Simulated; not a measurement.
# Si8Ag8Pr, r2SCAN: a self-consistent calculation at fixed positions

Program: an electronic-structure code (development build), plane waves with its own PAW datasets. The system is an isolated atom, molecule or cluster in a periodic box.

## Input

Lengths are in Å, energies in eV and positions fractional. Keys for the starting density, mixing and convergence are left out.

```yaml
crystal:
  lattice:
    - [14.707834, 0.0, 0.0]
    - [0.0, 15.336154, 0.0]
    - [0.0, 0.0, 14.220563]
  atoms:
    - { symbol: Si, position: [0.703262276, 0.543813156, 0.434290915] }
    - { symbol: Ag, position: [0.420481976, 0.604314861, 0.305323529] }
    - { symbol: Ag, position: [0.447124175, 0.722608136, 0.474913844] }
    - { symbol: Si, position: [0.567426622, 0.655601903, 0.371289104] }
    - { symbol: Ag, position: [0.710757928, 0.507487854, 0.598617038] }
    - { symbol: Si, position: [0.591314277, 0.557064298, 0.700846982] }
    - { symbol: Ag, position: [0.312280695, 0.622190069, 0.58359802] }
    - { symbol: Si, position: [0.468835787, 0.663798826, 0.644559431] }
    - { symbol: Ag, position: [0.685337417, 0.385175158, 0.420680609] }
    - { symbol: Si, position: [0.530529091, 0.324406468, 0.368724747] }
    - { symbol: Ag, position: [0.289242072, 0.50411949, 0.409315857] }
    - { symbol: Si, position: [0.40882845, 0.438697001, 0.299153018] }
    - { symbol: Ag, position: [0.540260253, 0.277391864, 0.51979532] }
    - { symbol: Ag, position: [0.578668795, 0.392599263, 0.69787354] }
    - { symbol: Si, position: [0.415906739, 0.342483901, 0.645937215] }
    - { symbol: Pr, position: [0.500896525, 0.500248182, 0.506823193], spin: 2 }
    - { symbol: Si, position: [0.295693309, 0.451566163, 0.581950374] }
kpoints:
  mp_grid: { grid: [1, 1, 1], shift: [0.0, 0.0, 0.0] }
magnetization:
  spin_polarized: true
scf:
  occupations: { method: fermi_dirac }
hamiltonian:
  pseudopotentials: { kind: paw }
  xc: r2scan
total_charge: 1
basis:
  ecutwfc: 500
```

## Result

- Free energy: -72869.9992 eV per cell, -4286.4705 eV per atom (its zero depends on the PAW datasets)
- Energy extrapolated to zero smearing: -72869.8565 eV per cell
- Valence electrons: 196
- k-points at the start of the run: 1
- Spin: collinear
- Total spin moment of the cell: about 5.0 μB

Electrons near each atom are the smooth valence density's integral over a sphere (radii in Å: Si 1.40, Ag 1.40, Pr 1.40). The spheres may overlap, only waves up to 11 Å⁻¹ are summed, and the values aren't ionic charges. The spin moments are the program's own, from other spheres that don't overlap.

| Atom | Electrons | Spin moment, μB |
|---|---|---|
| Si 1 | 3.04 | 0.11 |
| Ag 2 | 18.04 | 0.02 |
| Ag 3 | 18.00 | 0.01 |
| Si 4 | 2.95 | 0.15 |
| Ag 5 | 18.12 | 0.02 |
| Si 6 | 3.07 | 0.10 |
| Ag 7 | 17.99 | 0.01 |
| Si 8 | 2.96 | 0.06 |
| Ag 9 | 18.03 | 0.02 |
| Si 10 | 3.10 | 0.09 |
| Ag 11 | 18.02 | 0.02 |
| Si 12 | 2.91 | 0.08 |
| Ag 13 | 18.08 | 0.02 |
| Ag 14 | 18.00 | 0.01 |
| Si 15 | 2.86 | 0.04 |
| Pr 16 | 10.38 | 2.47 |
| Si 17 | 2.92 | 0.17 |

Long-wave Fourier components of the smooth valence density, as its integral over the cell times exp(-iG·r), in electrons:

| h k l | d, Å | Re | Im |
|---|---|---|---|
| 0 1 0 | 15.336 | -135 | 1.36 |
| 1 0 0 | 14.708 | -127 | -1.90 |
| 0 0 1 | 14.221 | -143 | 2.06 |
| 1 1 0 | 10.615 | 116 | 0.46 |
| 1 -1 0 | 10.615 | 38.9 | -0.26 |
| 0 1 1 | 10.428 | 106 | -3.18 |
| 0 1 -1 | 10.428 | 82.1 | 0.39 |
| 1 0 1 | 10.223 | 70.8 | 0.97 |
| 1 0 -1 | 10.223 | 107 | 2.48 |
| 1 1 1 | 8.507 | -75.7 | -0.22 |
| 1 1 -1 | 8.507 | -82.0 | -0.38 |
| 1 -1 1 | 8.507 | 15.3 | 1.50 |
| 1 -1 -1 | 8.507 | -54.7 | -1.66 |
| 0 2 0 | 7.668 | 28.9 | -2.59 |

This state isn't known to be the ground state.
